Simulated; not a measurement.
# Dy2GdIn, revPBE: a self-consistent calculation at fixed positions

Program: an electronic-structure code (development build), plane waves with its own PAW datasets. The cell is a known structure type with other elements put in, then strained and with its atoms displaced. It was generated, and needn't be a real material.

## Input

Lengths are in Å, energies in eV and positions fractional. Keys for the starting density, mixing and convergence are left out.

```yaml
crystal:
  lattice:
    - [0.019378, 3.790918, 3.778069]
    - [3.766419, 0.012393, 3.785054]
    - [3.780124, 3.811607, -0.001312]
  atoms:
    - { symbol: Dy, position: [0.270105, 0.246602, 0.246137] }
    - { symbol: Dy, position: [0.725925, 0.763353, 0.743866] }
    - { symbol: Gd, position: [0.024787, 0.002924, 0.976911] }
    - { symbol: In, position: [0.499667, 0.509358, 0.503955] }
kpoints:
  mp_grid: { grid: [4, 4, 4], shift: [0.0, 0.0, 0.5] }
magnetization:
  spin_polarized: false
scf:
  occupations: { method: fermi_dirac }
  lower_state_search: "off"
hamiltonian:
  pseudopotentials: { kind: paw }
  xc: revpbe
basis:
  ecutwfc: 420
```

## Result

- Free energy: -36157.4627 eV per cell, -9039.3657 eV per atom (its zero depends on the PAW datasets)
- Energy extrapolated to zero smearing: -36156.3958 eV per cell
- Valence electrons: 71
- k-points at the start of the run: 32
- Spin: not polarised

Electrons near each atom are the smooth valence density's integral over a sphere (radii in Å: Dy 1.40, Gd 1.40, In 1.40). The spheres may overlap, only waves up to 11 Å⁻¹ are summed, and the values aren't ionic charges.

| Atom | Electrons |
|---|---|
| Dy 1 | 17.97 |
| Dy 2 | 17.98 |
| Gd 3 | 16.00 |
| In 4 | 11.54 |

Long-wave Fourier components of the smooth valence density, as its integral over the cell times exp(-iG·r), in electrons:

| h k l | d, Å | Re | Im |
|---|---|---|---|
| 0 0 1 | 4.379 | 3.28 | 2.22 |
| 1 1 1 | 4.377 | 6.63 | 0.45 |
| 0 1 0 | 4.358 | 5.32 | 0.29 |
| 1 0 0 | 4.347 | -0.89 | -2.19 |
| 1 0 1 | 3.795 | -7.31 | -1.62 |
| 1 1 0 | 3.782 | -7.74 | -2.16 |
| 0 1 1 | 3.764 | -7.75 | 0.83 |
| 1 1 2 | 2.684 | 39.3 | 1.41 |
| 0 1 -1 | 2.682 | 39.3 | -3.23 |
| 2 1 1 | 2.676 | 38.6 | -1.72 |
| 1 2 1 | 2.670 | 39.3 | -1.82 |
| 1 0 -1 | 2.666 | 38.7 | -3.05 |
| 1 -1 0 | 2.661 | 38.7 | 0.10 |
| 1 0 2 | 2.293 | 5.45 | 1.57 |

This state isn't known to be the ground state.
